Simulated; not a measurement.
# C2Sn2Ba3, r2SCAN: a self-consistent calculation at fixed positions

Program: an electronic-structure code (development build), plane waves with its own PAW datasets. The cell is a known structure type with other elements put in, then strained and with its atoms displaced. It was generated, and needn't be a real material.

## Input

Lengths are in Å, energies in eV and positions fractional. Keys for the starting density, mixing and convergence are left out.

```yaml
crystal:
  lattice:
    - [0.045208, -0.049256, 5.032216]
    - [4.556329, 0.100588, 0.03971]
    - [2.481456, 10.40637, -2.593419]
  atoms:
    - { symbol: C, position: [0.425958, 0.06168, 0.875115] }
    - { symbol: C, position: [0.553823, 0.94015, 0.127483] }
    - { symbol: Sn, position: [0.346613, 0.632802, 0.727125] }
    - { symbol: Sn, position: [0.642466, 0.345443, 0.283927] }
    - { symbol: Ba, position: [0.9967, 0.510313, 0.002937] }
    - { symbol: Ba, position: [0.183239, 0.826165, 0.361567] }
    - { symbol: Ba, position: [0.819213, 0.168533, 0.632508] }
kpoints:
  mp_grid: { grid: [4, 4, 2], shift: [0.0, 0.5, 0.0] }
magnetization:
  spin_polarized: false
scf:
  occupations: { method: fermi_dirac }
  lower_state_search: "off"
hamiltonian:
  pseudopotentials: { kind: paw }
  xc: r2scan
basis:
  ecutwfc: 500
```

## Result

- Free energy: -30469.2889 eV per cell, -4352.7556 eV per atom (its zero depends on the PAW datasets)
- Energy extrapolated to zero smearing: -30469.2069 eV per cell
- Valence electrons: 66
- k-points at the start of the run: 16
- Spin: not polarised

Electrons near each atom are the smooth valence density's integral over a sphere (radii in Å: C 1.06, Sn 1.40, Ba 1.40). The spheres may overlap, only waves up to 11 Å⁻¹ are summed, and the values aren't ionic charges.

| Atom | Electrons |
|---|---|
| C 1 | 3.09 |
| C 2 | 3.08 |
| Sn 3 | 12.19 |
| Sn 4 | 12.21 |
| Ba 5 | 7.28 |
| Ba 6 | 7.37 |
| Ba 7 | 7.36 |

Long-wave Fourier components of the smooth valence density, as its integral over the cell times exp(-iG·r), in electrons:

| h k l | d, Å | Re | Im |
|---|---|---|---|
| 0 0 1 | 10.322 | -2.09 | -0.27 |
| 0 0 2 | 5.161 | -16.8 | 1.20 |
| 1 0 -1 | 4.910 | -9.91 | -1.39 |
| 1 0 0 | 4.866 | -7.98 | -0.75 |
| 0 1 1 | 4.487 | -10.0 | 0.07 |
| 0 1 0 | 4.405 | -7.44 | -0.47 |
| 1 0 -2 | 4.100 | 9.91 | 2.35 |
| 1 0 1 | 4.024 | 11.1 | -0.22 |
| 0 1 2 | 3.877 | 5.04 | -0.07 |
| 0 1 -1 | 3.722 | 5.42 | 2.01 |
| 0 0 3 | 3.441 | 17.1 | -0.75 |
| 1 1 0 | 3.407 | 16.9 | 1.81 |
| 1 -1 -1 | 3.345 | 16.7 | -1.14 |
| 1 1 1 | 3.254 | -16.5 | -0.33 |

This state isn't known to be the ground state.
